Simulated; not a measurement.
# V4Ga10, a composed functional: a self-consistent calculation at fixed positions

Program: an electronic-structure code (development build), plane waves with its own PAW datasets. The cell is a slab in vacuum. It was generated, and needn't be a real material.

## Input

Lengths are in Å, energies in eV and positions fractional. Keys for the starting density, mixing and convergence are left out.

```yaml
crystal:
  lattice:
    - [8.76482, 0.0, 0.0]
    - [0.099469, -2.615809, 0.0]
    - [0.0, 0.0, 25.53233379]
  atoms:
    - { symbol: V, position: [0.358034, 0.394708, 0.50581585] }
    - { symbol: V, position: [0.185425, 0.497444, 0.33291121] }
    - { symbol: V, position: [0.741959, 0.367785, 0.62849933] }
    - { symbol: V, position: [0.848811, 0.416954, 0.45692996] }
    - { symbol: Ga, position: [0.325662, 0.93976, 0.41573223] }
    - { symbol: Ga, position: [0.514323, 0.843018, 0.6670888] }
    - { symbol: Ga, position: [0.716195, 0.996866, 0.36861395] }
    - { symbol: Ga, position: [0.596018, 0.940983, 0.46572673] }
    - { symbol: Ga, position: [0.836666, 0.894905, 0.54648292] }
    - { symbol: Ga, position: [0.003582, 0.836387, 0.6387237] }
    - { symbol: Ga, position: [0.259226, 0.883986, 0.58558728] }
    - { symbol: Ga, position: [0.096235, 0.914596, 0.49471556] }
    - { symbol: Ga, position: [0.542621, 0.915439, 0.56477226] }
    - { symbol: Ga, position: [0.01239, 0.976012, 0.39291842] }
kpoints:
  mp_grid: { grid: [2, 7, 1], shift: [0.5, 0.0, 0.0] }
magnetization:
  spin_polarized: false
scf:
  occupations: { method: fermi_dirac }
  lower_state_search: "off"
hamiltonian:
  pseudopotentials: { kind: paw }
  xc:
    exchange: { pbe: { weight: 1.0, kappa: 0.851, mu: 0.1324 } }
    correlation: pbe
efield:
  axis: 3
  dipole_correction: true
basis:
  ecutwfc: 420
```

## Result

- Free energy: -48956.6298 eV per cell, -3496.9021 eV per atom (its zero depends on the PAW datasets)
- Energy extrapolated to zero smearing: -48956.4435 eV per cell
- Valence electrons: 182
- k-points at the start of the run: 7
- Spin: not polarised

Electrons near each atom are the smooth valence density's integral over a sphere (radii in Å: V 1.40, Ga 1.40). The spheres may overlap, only waves up to 11 Å⁻¹ are summed, and the values aren't ionic charges.

| Atom | Electrons |
|---|---|
| V 1 | 12.61 |
| V 2 | 12.01 |
| V 3 | 12.37 |
| V 4 | 12.50 |
| Ga 5 | 12.20 |
| Ga 6 | 12.05 |
| Ga 7 | 11.94 |
| Ga 8 | 12.41 |
| Ga 9 | 12.39 |
| Ga 10 | 12.03 |
| Ga 11 | 12.25 |
| Ga 12 | 12.31 |
| Ga 13 | 12.50 |
| Ga 14 | 12.49 |

Long-wave Fourier components of the smooth valence density, as its integral over the cell times exp(-iG·r), in electrons:

| h k l | d, Å | Re | Im |
|---|---|---|---|
| 0 0 1 | 25.532 | -146 | 4.44 |
| 0 0 2 | 12.766 | 65.4 | -4.74 |
| 1 0 0 | 8.758 | 1.50 | 3.93 |
| 0 0 3 | 8.511 | 5.33 | 0.35 |
| 1 0 1 | 8.285 | -11.0 | -15.8 |
| 1 0 -1 | 8.285 | 9.45 | 8.65 |
| 1 0 2 | 7.222 | 7.92 | 15.3 |
| 1 0 -2 | 7.222 | -11.7 | -12.3 |
| 0 0 4 | 6.383 | -28.8 | 5.11 |
| 1 0 3 | 6.104 | 6.78 | -2.34 |
| 1 0 -3 | 6.104 | 5.66 | 8.68 |
| 1 0 4 | 5.159 | -19.7 | -9.66 |
| 1 0 -4 | 5.159 | 1.25 | -5.63 |
| 0 0 5 | 5.106 | 10.9 | -7.09 |

This state isn't known to be the ground state.
